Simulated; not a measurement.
# Sc12Fe24, r2SCAN: a self-consistent calculation at fixed positions

Program: an electronic-structure code (development build), plane waves with its own PAW datasets. The cell is a slab in vacuum. It was generated, and needn't be a real material.

## Input

Lengths are in Å, energies in eV and positions fractional. Keys for the starting density, mixing and convergence are left out.

```yaml
crystal:
  lattice:
    - [5.021581, 0.0, 0.0]
    - [-2.500545, -4.335441, 0.0]
    - [0.0, 0.0, 33.079603]
  atoms:
    - { symbol: Sc, position: [0.191595, 0.807747, 0.072972] }
    - { symbol: Sc, position: [0.544317, 0.505807, 0.195141] }
    - { symbol: Sc, position: [0.859422, 0.194605, 0.319647] }
    - { symbol: Sc, position: [0.209912, 0.834555, 0.436109] }
    - { symbol: Sc, position: [0.501109, 0.460054, 0.559219] }
    - { symbol: Sc, position: [0.869497, 0.133799, 0.693199] }
    - { symbol: Sc, position: [0.536968, 0.485884, 0.096788] }
    - { symbol: Sc, position: [0.832259, 0.141571, 0.223503] }
    - { symbol: Sc, position: [0.157745, 0.806547, 0.348582] }
    - { symbol: Sc, position: [0.513858, 0.460274, 0.471305] }
    - { symbol: Sc, position: [0.859661, 0.180852, 0.598039] }
    - { symbol: Sc, position: [0.179123, 0.784975, 0.721263] }
    - { symbol: Fe, position: [0.683283, 0.810723, 0.023595] }
    - { symbol: Fe, position: [0.007143, 0.496687, 0.149566] }
    - { symbol: Fe, position: [0.326217, 0.148544, 0.267968] }
    - { symbol: Fe, position: [0.685541, 0.802026, 0.396881] }
    - { symbol: Fe, position: [0.015892, 0.476029, 0.51999] }
    - { symbol: Fe, position: [0.367849, 0.178885, 0.639568] }
    - { symbol: Fe, position: [0.670259, 0.270125, 0.018272] }
    - { symbol: Fe, position: [0.035716, 0.009821, 0.14957] }
    - { symbol: Fe, position: [0.322162, 0.64983, 0.267677] }
    - { symbol: Fe, position: [0.644252, 0.311818, 0.40011] }
    - { symbol: Fe, position: [0.024489, 0.964129, 0.518696] }
    - { symbol: Fe, position: [0.340436, 0.627976, 0.639446] }
    - { symbol: Fe, position: [0.844256, 0.126126, 0.08918] }
    - { symbol: Fe, position: [0.197411, 0.806998, 0.205168] }
    - { symbol: Fe, position: [0.544845, 0.500476, 0.330757] }
    - { symbol: Fe, position: [0.818179, 0.146784, 0.460438] }
    - { symbol: Fe, position: [0.220129, 0.815028, 0.581313] }
    - { symbol: Fe, position: [0.479981, 0.436295, 0.7069] }
    - { symbol: Fe, position: [0.203619, 0.283948, 0.026898] }
    - { symbol: Fe, position: [0.542546, 0.967827, 0.148012] }
    - { symbol: Fe, position: [0.848752, 0.663991, 0.273467] }
    - { symbol: Fe, position: [0.17897, 0.310236, 0.397476] }
    - { symbol: Fe, position: [0.491681, 0.981236, 0.515795] }
    - { symbol: Fe, position: [0.887411, 0.661463, 0.639557] }
kpoints:
  mp_grid: { grid: [4, 4, 1], shift: [0.5, 0.5, 0.0] }
magnetization:
  spin_polarized: false
scf:
  occupations: { method: fermi_dirac }
  lower_state_search: "off"
hamiltonian:
  pseudopotentials: { kind: paw }
  xc: r2scan
basis:
  ecutwfc: 500
```

## Result

- Free energy: -133326.6255 eV per cell, -3703.5174 eV per atom (its zero depends on the PAW datasets)
- Energy extrapolated to zero smearing: -133325.5010 eV per cell
- Valence electrons: 516
- k-points at the start of the run: 8
- Spin: not polarised

Electrons near each atom are the smooth valence density's integral over a sphere (radii in Å: Sc 1.40, Fe 1.40). The spheres may overlap, only waves up to 11 Å⁻¹ are summed, and the values aren't ionic charges.

| Atom | Electrons |
|---|---|
| Sc 1 | 9.51 |
| Sc 2 | 9.60 |
| Sc 3 | 9.55 |
| Sc 4 | 9.67 |
| Sc 5 | 9.60 |
| Sc 6 | 9.46 |
| Sc 7 | 9.57 |
| Sc 8 | 9.60 |
| Sc 9 | 9.58 |
| Sc 10 | 9.65 |
| Sc 11 | 9.59 |
| Sc 12 | 9.40 |
| Fe 13 | 15.56 |
| Fe 14 | 15.93 |
| Fe 15 | 15.79 |
| Fe 16 | 15.85 |
| Fe 17 | 15.89 |
| Fe 18 | 15.85 |
| Fe 19 | 15.47 |
| Fe 20 | 15.90 |
| Fe 21 | 15.85 |
| Fe 22 | 15.97 |
| Fe 23 | 15.86 |
| Fe 24 | 15.89 |
| Fe 25 | 15.84 |
| Fe 26 | 15.99 |
| Fe 27 | 15.81 |
| Fe 28 | 15.91 |
| Fe 29 | 15.94 |
| Fe 30 | 15.48 |
| Fe 31 | 15.59 |
| Fe 32 | 15.96 |
| Fe 33 | 15.90 |
| Fe 34 | 15.84 |
| Fe 35 | 16.00 |
| Fe 36 | 15.78 |

Long-wave Fourier components of the smooth valence density, as the integral over the cell of the density times exp(-iG·r), in electrons:

| h k l | d, Å | Re | Im |
|---|---|---|---|
| 0 0 1 | 33.080 | -103 | -124 |
| 0 0 2 | 16.540 | 22.6 | -110 |
| 0 0 3 | 11.027 | 34.9 | -22.4 |
| 0 0 4 | 8.270 | -1.46 | 2.43 |
| 0 0 5 | 6.616 | -1.26 | -34.8 |
| 0 0 6 | 5.513 | 25.9 | -24.9 |
| 0 0 7 | 4.726 | 29.0 | 5.09 |
| 1 0 0 | 4.350 | -5.01 | -7.47 |
| 1 -1 0 | 4.341 | -2.29 | -6.17 |
| 0 1 0 | 4.335 | 1.67 | -3.88 |
| 1 0 1 | 4.313 | 17.8 | 12.0 |
| 1 0 -1 | 4.313 | -11.1 | 24.8 |
| 1 -1 1 | 4.304 | 13.8 | 20.9 |
| 1 -1 -1 | 4.304 | -0.05 | 17.6 |

This state isn't known to be the ground state. Spin polarisation was switched off, and a magnetic state may lie much lower.
